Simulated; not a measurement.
# Sn2S2Ni3, r2SCAN +U: a self-consistent calculation at fixed positions

Program: an electronic-structure code (development build), plane waves with its own PAW datasets. The cell is strained, with displaced atoms. It was generated, and needn't be a real material.

## Input

Lengths are in Å, energies in eV and positions fractional. Keys for the starting density, mixing and convergence are left out.

```yaml
crystal:
  lattice:
    - [5.373607, 0.132912, -0.012014]
    - [2.747272, 4.730156, 0.001988]
    - [2.659588, 1.606007, 4.433885]
  atoms:
    - { symbol: Sn, position: [0.543412, 0.475865, 0.504811] }
    - { symbol: S, position: [0.214208, 0.214161, 0.206512] }
    - { symbol: S, position: [0.746163, 0.793842, 0.782955] }
    - { symbol: Sn, position: [0.992678, 0.978447, 0.012446] }
    - { symbol: Ni, position: [0.992791, 0.470519, 0.52053] }
    - { symbol: Ni, position: [0.503338, 0.031586, 0.473156] }
    - { symbol: Ni, position: [0.503283, 0.457663, 0.01232] }
kpoints:
  mp_grid: { grid: [4, 4, 4], shift: [0.0, 0.0, 0.5] }
magnetization:
  spin_polarized: true
scf:
  occupations: { method: fermi_dirac }
hamiltonian:
  pseudopotentials: { kind: paw }
  xc: r2scan
  hubbard:
    projectors: all-electron-ortho-atomic
    sites: [{ species: Ni, l: d, u_eff: 1.49 }]
basis:
  ecutwfc: 500
```

## Result

- Free energy: -31424.9188 eV per cell, -4489.2741 eV per atom (its zero depends on the PAW datasets)
- Energy extrapolated to zero smearing: -31424.8766 eV per cell
- Valence electrons: 94
- k-points at the start of the run: 32
- Spin: collinear, with every site's spin moment under 0.01 μB

Electrons near each atom are the smooth valence density's integral over a sphere (radii in Å: Sn 1.40, S 1.32, Ni 1.38). The spheres may overlap, only waves up to 11 Å⁻¹ are summed, and the values aren't ionic charges.

| Atom | Electrons |
|---|---|
| Sn 1 | 12.25 |
| S 2 | 5.64 |
| S 3 | 5.56 |
| Sn 4 | 12.26 |
| Ni 5 | 18.07 |
| Ni 6 | 18.29 |
| Ni 7 | 18.18 |

Long-wave Fourier components of the smooth valence density, as the integral over the cell of the density times exp(-iG·r), in electrons:

| h k l | d, Å | Re | Im |
|---|---|---|---|
| 1 1 1 | 4.441 | 42.4 | 5.48 |
| 0 0 1 | 4.437 | -13.5 | -2.25 |
| 0 1 0 | 4.401 | -13.1 | -10.3 |
| 1 0 0 | 4.345 | -14.5 | 4.76 |
| 1 1 0 | 3.878 | -2.30 | 3.44 |
| 0 1 1 | 3.815 | -1.84 | 0.13 |
| 1 0 1 | 3.755 | -2.82 | 0.73 |
| 1 2 1 | 2.735 | 5.92 | -10.4 |
| 0 1 -1 | 2.710 | 6.74 | 6.97 |
| 1 1 2 | 2.707 | 4.54 | -0.68 |
| 1 0 -1 | 2.705 | 5.68 | -5.96 |
| 2 1 1 | 2.686 | 4.14 | -0.08 |
| 1 -1 0 | 2.647 | 4.69 | -7.15 |
| 1 2 0 | 2.336 | -12.3 | 5.42 |

This state isn't known to be the ground state.
